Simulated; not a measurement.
# La2Pd2Mg4, PBE: a self-consistent calculation at fixed positions

Program: an electronic-structure code (development build), plane waves with its own PAW datasets. The cell is a known structure type with other elements put in, then strained and with its atoms displaced. It was generated, and needn't be a real material.

## Input

Lengths are in Å, energies in eV and positions fractional. Keys for the starting density, mixing and convergence are left out.

```yaml
crystal:
  lattice:
    - [4.334501, 0.053346, -0.008252]
    - [2.10223, -5.22534, -0.061096]
    - [0.016322, -0.092452, -8.732484]
  atoms:
    - { symbol: La, position: [0.436082, 0.115919, 0.743689] }
    - { symbol: La, position: [0.555632, 0.876949, 0.264901] }
    - { symbol: Pd, position: [0.731312, 0.559987, 0.753207] }
    - { symbol: Pd, position: [0.269861, 0.456941, 0.234463] }
    - { symbol: Mg, position: [0.100836, 0.720903, 0.938846] }
    - { symbol: Mg, position: [0.814462, 0.329607, 0.450992] }
    - { symbol: Mg, position: [0.860247, 0.315096, 0.049707] }
    - { symbol: Mg, position: [0.143571, 0.687242, 0.561386] }
kpoints:
  mp_grid: { grid: [5, 4, 2], shift: [0.5, 0.0, 0.0] }
magnetization:
  spin_polarized: false
scf:
  occupations: { method: fermi_dirac }
  lower_state_search: "off"
hamiltonian:
  pseudopotentials: { kind: paw }
  xc: pbe
basis:
  ecutwfc: 420
```

## Result

- Free energy: -34145.1439 eV per cell, -4268.1430 eV per atom (its zero depends on the PAW datasets)
- Energy extrapolated to zero smearing: -34145.0585 eV per cell
- Valence electrons: 98
- k-points at the start of the run: 22
- Spin: not polarised

Electrons near each atom are the smooth valence density's integral over a sphere (radii in Å: La 1.40, Pd 1.40, Mg 1.40). The spheres may overlap, only waves up to 11 Å⁻¹ are summed, and the values aren't ionic charges.

| Atom | Electrons |
|---|---|
| La 1 | 8.20 |
| La 2 | 8.18 |
| Pd 3 | 17.31 |
| Pd 4 | 17.26 |
| Mg 5 | 8.95 |
| Mg 6 | 8.93 |
| Mg 7 | 8.94 |
| Mg 8 | 8.97 |

Long-wave Fourier components of the smooth valence density, as its integral over the cell times exp(-iG·r), in electrons:

| h k l | d, Å | Re | Im |
|---|---|---|---|
| 0 0 1 | 8.731 | 0.73 | 1.45 |
| 0 1 0 | 5.250 | -30.9 | 2.79 |
| 0 1 1 | 4.543 | -10.9 | 0.76 |
| 0 1 -1 | 4.457 | 10.7 | -1.51 |
| 0 0 2 | 4.365 | -16.5 | -1.62 |
| 1 0 0 | 4.041 | 5.24 | 2.24 |
| 1 1 0 | 3.971 | -0.62 | 0.57 |
| 1 0 -1 | 3.674 | 18.3 | -2.75 |
| 1 0 1 | 3.661 | -11.0 | 1.04 |
| 1 1 1 | 3.631 | 11.8 | -0.97 |
| 1 1 -1 | 3.599 | -14.2 | 2.13 |
| 0 1 2 | 3.393 | 6.38 | 0.85 |
| 0 1 -2 | 3.322 | 10.8 | -5.07 |
| 1 0 -2 | 2.972 | 27.7 | 3.01 |

This state isn't known to be the ground state.
